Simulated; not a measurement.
# Ir4Th2, PBE: a self-consistent calculation at fixed positions

Program: an electronic-structure code (development build), plane waves with its own PAW datasets. The cell matches entry 1539213 of the Crystallography Open Database, at 0.965 times its volume per atom.

## Input

Lengths are in Å, energies in eV and positions fractional. Keys for the starting density, mixing and convergence are left out.

```yaml
crystal:
  lattice:
    - [0.0, 3.7845731, 3.7845731]
    - [3.7845731, 0.0, 3.7845731]
    - [3.7845731, 3.7845731, 0.0]
  atoms:
    - { symbol: Ir, position: [0.625, 0.625, 0.625] }
    - { symbol: Ir, position: [0.125, 0.625, 0.625] }
    - { symbol: Ir, position: [0.625, 0.625, 0.125] }
    - { symbol: Ir, position: [0.625, 0.125, 0.625] }
    - { symbol: Th, position: [0.0, 0.0, 0.0] }
    - { symbol: Th, position: [0.25, 0.25, 0.25] }
kpoints:
  mp_grid: { grid: [4, 4, 4], shift: [0.0, 0.0, 0.0] }
magnetization:
  spin_polarized: false
scf:
  occupations: { method: gaussian, width: 0.0463 }
  lower_state_search: "off"
hamiltonian:
  pseudopotentials: { kind: paw }
  xc: pbe
basis:
  ecutwfc: 420
```

## Result

- Free energy: -74213.1674 eV per cell, -12368.8612 eV per atom (its zero depends on the PAW datasets)
- Energy extrapolated to zero smearing: -74213.1626 eV per cell
- Valence electrons: 92
- k-points at the start of the run: 8
- Spin: not polarised

Electrons near each atom are the smooth valence density's integral over a sphere (radii in Å: Ir 1.40, Th 1.40). The spheres may overlap, only waves up to 11 Å⁻¹ are summed, and the values aren't ionic charges.

| Atom | Electrons |
|---|---|
| Ir 1 | 16.25 |
| Ir 2 | 16.25 |
| Ir 3 | 16.25 |
| Ir 4 | 16.25 |
| Th 5 | 8.76 |
| Th 6 | 8.76 |

Long-wave Fourier components of the smooth valence density, as its integral over the cell times exp(-iG·r), in electrons:

| h k l | d, Å | Re | Im |
|---|---|---|---|
| 0 1 0 | 4.370 | -11.7 | 11.7 |
| 1 0 0 | 4.370 | -11.7 | 11.7 |
| 0 0 1 | 4.370 | -11.7 | 11.7 |
| 1 1 1 | 4.370 | -11.7 | -11.7 |
| 1 -1 0 | 2.676 | 5.71 | 0.00 |
| 0 1 -1 | 2.676 | 5.71 | 0.00 |
| 1 0 -1 | 2.676 | 5.71 | 0.00 |
| 1 2 1 | 2.676 | 5.71 | 0.00 |
| 2 1 1 | 2.676 | 5.71 | 0.00 |
| 1 1 2 | 2.676 | 5.71 | 0.00 |
| 0 2 1 | 2.282 | 11.9 | 11.9 |
| 1 2 0 | 2.282 | 11.9 | 11.9 |
| 1 -1 1 | 2.282 | 11.9 | -11.9 |
| 1 -1 -1 | 2.282 | 11.9 | 11.9 |

This state isn't known to be the ground state.
